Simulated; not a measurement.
# K4Se2O6Eu2AuTe, PBE: a self-consistent calculation at fixed positions

Program: an electronic-structure code (development build), plane waves with its own PAW datasets. The cell is a stack of two films. It was generated, and needn't be a real material.

## Input

Lengths are in Å, energies in eV and positions fractional. Keys for the starting density, mixing and convergence are left out.

```yaml
crystal:
  lattice:
    - [5.524996, -0.030095, 0.017486]
    - [2.735524, 4.952712, -0.028462]
    - [0.0447, -0.106111, 14.150041]
  atoms:
    - { symbol: K, position: [0.915311, 0.932539, 0.220669] }
    - { symbol: K, position: [0.260714, 0.267523, 0.516031] }
    - { symbol: K, position: [0.250922, 0.266793, 0.077044] }
    - { symbol: K, position: [0.562554, 0.621662, 0.384095] }
    - { symbol: Se, position: [0.540506, 0.570376, 0.150129] }
    - { symbol: Se, position: [0.919082, 0.914202, 0.454702] }
    - { symbol: O, position: [0.99137, 0.217759, 0.74629] }
    - { symbol: O, position: [0.442415, 0.247526, 0.782588] }
    - { symbol: O, position: [0.268, 0.566671, 0.945903] }
    - { symbol: O, position: [0.745819, 0.493692, 0.908411] }
    - { symbol: O, position: [0.956616, 0.707318, 0.766121] }
    - { symbol: O, position: [0.270223, 0.062314, 0.931276] }
    - { symbol: Eu, position: [0.783642, 0.036497, 0.931157] }
    - { symbol: Eu, position: [0.416169, 0.695544, 0.760123] }
    - { symbol: Au, position: [0.750668, 0.074022, 0.672505] }
    - { symbol: Te, position: [0.098965, 0.395651, 0.837011] }
kpoints:
  mp_grid: { grid: [4, 4, 2], shift: [0.0, 0.0, 0.0] }
magnetization:
  spin_polarized: false
scf:
  occupations: { method: fermi_dirac }
  lower_state_search: "off"
hamiltonian:
  pseudopotentials: { kind: paw }
  xc: pbe
basis:
  ecutwfc: 420
```

## Result

- Free energy: -58146.5417 eV per cell, -3634.1589 eV per atom (its zero depends on the PAW datasets)
- Energy extrapolated to zero smearing: -58145.7283 eV per cell
- Valence electrons: 173
- k-points at the start of the run: 20
- Spin: not polarised

Electrons near each atom are the smooth valence density's integral over a sphere (radii in Å: K 1.40, Se 1.40, O 0.95, Eu 1.40, Au 1.40, Te 1.40). The spheres may overlap, only waves up to 11 Å⁻¹ are summed, and the values aren't ionic charges.

| Atom | Electrons |
|---|---|
| K 1 | 7.84 |
| K 2 | 7.82 |
| K 3 | 7.96 |
| K 4 | 7.85 |
| Se 5 | 14.91 |
| Se 6 | 14.90 |
| O 7 | 5.74 |
| O 8 | 5.80 |
| O 9 | 5.48 |
| O 10 | 5.59 |
| O 11 | 5.76 |
| O 12 | 5.57 |
| Eu 13 | 14.55 |
| Eu 14 | 14.62 |
| Au 15 | 17.82 |
| Te 16 | 15.24 |

Long-wave Fourier components of the smooth valence density, as its integral over the cell times exp(-iG·r), in electrons:

| h k l | d, Å | Re | Im |
|---|---|---|---|
| 0 0 1 | 14.149 | 21.4 | 43.6 |
| 0 0 2 | 7.074 | -13.6 | 18.6 |
| 0 1 0 | 4.967 | 5.84 | -3.97 |
| 1 0 0 | 4.851 | 3.41 | 11.5 |
| 1 1 0 | 4.806 | 17.8 | 20.0 |
| 0 0 3 | 4.716 | -24.1 | -19.6 |
| 0 1 -1 | 4.709 | -36.5 | -14.8 |
| 0 1 1 | 4.665 | -1.63 | -2.09 |
| 1 0 1 | 4.606 | -6.05 | -1.34 |
| 1 0 -1 | 4.571 | -10.4 | -20.2 |
| 1 1 -1 | 4.553 | 6.18 | -1.90 |
| 1 1 1 | 4.548 | -16.7 | -20.1 |
| 0 1 -2 | 4.094 | 17.8 | -5.21 |
| 0 1 2 | 4.037 | 6.36 | -12.0 |

This state isn't known to be the ground state.
